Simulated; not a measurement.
# Cs2O2, PBEsol: a self-consistent calculation at fixed positions

Program: an electronic-structure code (development build), plane waves with its own PAW datasets. The cell is strained, with displaced atoms. It was generated, and needn't be a real material.

## Input

Lengths are in Å, energies in eV and positions fractional. Keys for the starting density, mixing and convergence are left out.

```yaml
crystal:
  lattice:
    - [-2.227828, 3.801015, 3.187118]
    - [4.343886, -0.05249, -0.013765]
    - [2.136536, 3.675244, -3.101448]
  atoms:
    - { symbol: Cs, position: [0.257063, 0.997455, 0.251013] }
    - { symbol: Cs, position: [0.7488, 0.999839, 0.739982] }
    - { symbol: O, position: [0.383199, 0.383866, 0.61884] }
    - { symbol: O, position: [0.630357, 0.628446, 0.375851] }
kpoints:
  mp_grid: { grid: [4, 5, 4], shift: [0.0, 0.0, 0.5] }
magnetization:
  spin_polarized: false
scf:
  occupations: { method: fermi_dirac }
  lower_state_search: "off"
hamiltonian:
  pseudopotentials: { kind: paw }
  xc: pbesol
basis:
  ecutwfc: 420
```

## Result

- Free energy: -12292.5139 eV per cell, -3073.1285 eV per atom (its zero depends on the PAW datasets)
- Energy extrapolated to zero smearing: -12292.5139 eV per cell
- Valence electrons: 30
- k-points at the start of the run: 40
- Spin: not polarised

Electrons near each atom are the smooth valence density's integral over a sphere (radii in Å: Cs 1.40, O 0.95). The spheres may overlap, only waves up to 11 Å⁻¹ are summed, and the values aren't ionic charges.

| Atom | Electrons |
|---|---|
| Cs 1 | 6.72 |
| Cs 2 | 6.72 |
| O 3 | 5.55 |
| O 4 | 5.55 |

Long-wave Fourier components of the smooth valence density, as its integral over the cell times exp(-iG·r), in electrons:

| h k l | d, Å | Re | Im |
|---|---|---|---|
| 1 0 0 | 4.860 | -8.15 | 0.34 |
| 0 0 1 | 4.751 | -8.31 | -0.14 |
| 1 -1 0 | 3.795 | 9.85 | -0.03 |
| 1 0 1 | 3.737 | 1.33 | -0.34 |
| 0 1 1 | 3.716 | 9.84 | -0.23 |
| 1 -1 -1 | 3.581 | 1.18 | -0.30 |
| 0 1 0 | 3.561 | 1.13 | 0.33 |
| 1 0 -1 | 3.137 | 6.43 | -0.30 |
| 2 -1 0 | 2.629 | -9.86 | 0.45 |
| 1 -1 1 | 2.587 | -9.73 | -0.08 |
| 1 1 1 | 2.569 | -9.46 | 0.28 |
| 0 1 2 | 2.544 | -9.41 | -0.22 |
| 2 -1 -1 | 2.438 | -0.10 | 0.01 |
| 2 0 0 | 2.430 | -3.47 | 0.13 |

This state isn't known to be the ground state.
